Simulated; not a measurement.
# Be2Co2, r2SCAN: a self-consistent calculation at fixed positions

Program: an electronic-structure code (development build), plane waves with its own PAW datasets. The cell is a slab in vacuum. It was generated, and needn't be a real material.

## Input

Lengths are in Å, energies in eV and positions fractional. Keys for the starting density, mixing and convergence are left out.

```yaml
crystal:
  lattice:
    - [2.63709, 0.0, 0.0]
    - [0.104007, -2.599979, 0.0]
    - [0.0, 0.0, 20.83411683]
  atoms:
    - { symbol: Be, position: [0.958925, 0.978484, 0.40798466] }
    - { symbol: Be, position: [0.068195, 0.968081, 0.53094877] }
    - { symbol: Co, position: [0.521266, 0.509547, 0.47089208] }
    - { symbol: Co, position: [0.542541, 0.497455, 0.59201534] }
kpoints:
  mp_grid: { grid: [7, 7, 1], shift: [0.0, 0.0, 0.0] }
magnetization:
  spin_polarized: false
scf:
  occupations: { method: fermi_dirac, width: 0.1077 }
  lower_state_search: "off"
hamiltonian:
  pseudopotentials: { kind: paw }
  xc: r2scan
efield:
  axis: 3
  dipole_correction: true
basis:
  ecutwfc: 500
```

## Result

- Free energy: -10447.6039 eV per cell, -2611.9010 eV per atom (its zero depends on the PAW datasets)
- Energy extrapolated to zero smearing: -10447.5120 eV per cell
- Valence electrons: 38
- k-points at the start of the run: 25
- Spin: not polarised

Electrons near each atom are the smooth valence density's integral over a sphere (radii in Å: Be 1.31, Co 1.39). The spheres may overlap, only waves up to 11 Å⁻¹ are summed, and the values aren't ionic charges.

| Atom | Electrons |
|---|---|
| Be 1 | 1.92 |
| Be 2 | 2.67 |
| Co 3 | 17.22 |
| Co 4 | 16.68 |

Long-wave Fourier components of the smooth valence density, as its integral over the cell times exp(-iG·r), in electrons:

| h k l | d, Å | Re | Im |
|---|---|---|---|
| 0 0 1 | 20.834 | -34.3 | 5.47 |
| 0 0 2 | 10.417 | 24.6 | -8.25 |
| 0 0 3 | 6.945 | -12.2 | 6.72 |
| 0 0 4 | 5.208 | 1.22 | -1.00 |
| 0 0 5 | 4.167 | 5.57 | -7.21 |
| 0 0 6 | 3.472 | -7.21 | 15.4 |
| 0 0 7 | 2.976 | 4.65 | -20.9 |
| 1 0 0 | 2.635 | -22.2 | 4.53 |
| 1 0 1 | 2.614 | 18.9 | -7.98 |
| 1 0 -1 | 2.614 | 21.5 | 0.01 |
| 0 0 8 | 2.604 | -0.03 | 22.5 |
| 0 1 0 | 2.600 | -22.5 | 0.67 |
| 0 1 1 | 2.580 | 20.6 | -4.84 |
| 0 1 -1 | 2.580 | 20.2 | 3.49 |

This state isn't known to be the ground state.
